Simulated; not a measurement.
# HfF3, PBE: a self-consistent calculation at fixed positions

Program: an electronic-structure code (development build), plane waves with its own PAW datasets. The system is an isolated atom, molecule or cluster in a periodic box.

## Input

Lengths are in Å, energies in eV and positions fractional. Keys for the starting density, mixing and convergence are left out.

```yaml
crystal:
  lattice:
    - [13.488624, 0.0, 0.0]
    - [0.0, 13.488624, 0.0]
    - [0.0, 0.0, 13.488624]
  atoms:
    - { symbol: Hf, position: [0.5, 0.5, 0.5] }
    - { symbol: F, position: [0.67212002, 0.5, 0.5] }
    - { symbol: F, position: [0.41393999, 0.64906031, 0.5] }
    - { symbol: F, position: [0.41393999, 0.35093969, 0.5] }
kpoints:
  mp_grid: { grid: [1, 1, 1], shift: [0.0, 0.0, 0.0] }
magnetization:
  spin_polarized: false
scf:
  occupations: { method: fermi_dirac }
  lower_state_search: "off"
hamiltonian:
  pseudopotentials: { kind: paw }
  xc: pbe
total_charge: 1
basis:
  ecutwfc: 420
```

## Result

- Free energy: -18137.4875 eV per cell, -4534.3719 eV per atom (its zero depends on the PAW datasets)
- Energy extrapolated to zero smearing: -18137.4874 eV per cell
- Valence electrons: 46
- k-points at the start of the run: 1
- Spin: not polarised

Electrons near each atom are the smooth valence density's integral over a sphere (radii in Å: Hf 1.40, F 0.96). The spheres may overlap, only waves up to 11 Å⁻¹ are summed, and the values aren't ionic charges.

| Atom | Electrons |
|---|---|
| Hf 1 | 23.14 |
| F 2 | 6.50 |
| F 3 | 6.50 |
| F 4 | 6.50 |

Long-wave Fourier components of the smooth valence density, as its integral over the cell times exp(-iG·r), in electrons:

| h k l | d, Å | Re | Im |
|---|---|---|---|
| 0 0 1 | 13.489 | -45.3 | 0.00 |
| 0 1 0 | 13.489 | -39.4 | 0.00 |
| 1 0 0 | 13.489 | -39.4 | -1.04 |
| 0 1 1 | 9.538 | 38.7 | 0.00 |
| 0 1 -1 | 9.538 | 38.7 | 0.00 |
| 1 0 1 | 9.538 | 38.7 | 1.03 |
| 1 0 -1 | 9.538 | 38.7 | 1.03 |
| 1 1 0 | 9.538 | 33.7 | -1.91 |
| 1 -1 0 | 9.538 | 33.7 | -1.91 |
| 1 1 1 | 7.788 | -33.2 | 1.88 |
| 1 1 -1 | 7.788 | -33.2 | 1.88 |
| 1 -1 1 | 7.788 | -33.2 | 1.88 |
| 1 -1 -1 | 7.788 | -33.2 | 1.88 |
| 0 0 2 | 6.744 | 43.2 | 0.00 |

This state isn't known to be the ground state.
